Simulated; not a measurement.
# F2SrSe2Cu2, PBE: a self-consistent calculation at fixed positions

Program: an electronic-structure code (development build), plane waves with its own PAW datasets. The cell is a crystal's, with a point defect. It was generated, and needn't be a real material.

## Input

Lengths are in Å, energies in eV and positions fractional. Keys for the starting density, mixing and convergence are left out.

```yaml
crystal:
  lattice:
    - [4.183281, 0.015412, -0.026633]
    - [0.015412, 4.022353, 0.025874]
    - [-0.05796, 0.056307, 9.105866]
  atoms:
    - { symbol: F, position: [0.297424, 0.755612, 0.491761] }
    - { symbol: F, position: [0.838004, 0.267282, 0.51591] }
    - { symbol: Sr, position: [0.235027, 0.231466, 0.175131] }
    - { symbol: Se, position: [0.326108, 0.218454, 0.675486] }
    - { symbol: Se, position: [0.718995, 0.742294, 0.323876] }
    - { symbol: Cu, position: [0.210917, 0.716468, 0.988293] }
    - { symbol: Cu, position: [0.719421, 0.209892, 0.989505] }
kpoints:
  mp_grid: { grid: [4, 5, 2], shift: [0.0, 0.5, 0.5] }
magnetization:
  spin_polarized: false
scf:
  occupations: { method: fermi_dirac, width: 0.041 }
  lower_state_search: "off"
hamiltonian:
  pseudopotentials: { kind: paw }
  xc: pbe
total_charge: 2
basis:
  ecutwfc: 420
```

## Result

- Free energy: -29354.2054 eV per cell, -4193.4579 eV per atom (its zero depends on the PAW datasets)
- Energy extrapolated to zero smearing: -29354.1847 eV per cell
- Valence electrons: 92
- k-points at the start of the run: 20
- Spin: not polarised

Electrons near each atom are the smooth valence density's integral over a sphere (radii in Å: F 0.96, Sr 1.40, Se 1.40, Cu 1.40). The spheres may overlap, only waves up to 11 Å⁻¹ are summed, and the values aren't ionic charges.

| Atom | Electrons |
|---|---|
| F 1 | 6.44 |
| F 2 | 6.43 |
| Sr 3 | 8.15 |
| Se 4 | 13.98 |
| Se 5 | 14.39 |
| Cu 6 | 17.98 |
| Cu 7 | 17.96 |

Long-wave Fourier components of the smooth valence density, as its integral over the cell times exp(-iG·r), in electrons:

| h k l | d, Å | Re | Im |
|---|---|---|---|
| 0 0 1 | 9.105 | 13.3 | -5.12 |
| 0 0 2 | 4.552 | 25.9 | -1.49 |
| 1 0 0 | 4.183 | -5.37 | -5.35 |
| 0 1 0 | 4.022 | 2.74 | -5.46 |
| 1 0 -1 | 3.820 | -11.2 | 0.43 |
| 1 0 1 | 3.783 | 17.5 | -5.15 |
| 0 1 1 | 3.696 | 17.4 | -0.65 |
| 0 1 -1 | 3.662 | -16.2 | -4.52 |
| 1 0 -2 | 3.100 | 24.5 | 0.14 |
| 1 0 2 | 3.061 | -12.3 | 2.93 |
| 0 0 3 | 3.035 | 34.5 | 7.65 |
| 0 1 2 | 3.033 | -23.6 | 0.29 |
| 0 1 -2 | 2.995 | 21.3 | 4.85 |
| 1 1 0 | 2.910 | 10.4 | 6.88 |

This state isn't known to be the ground state.
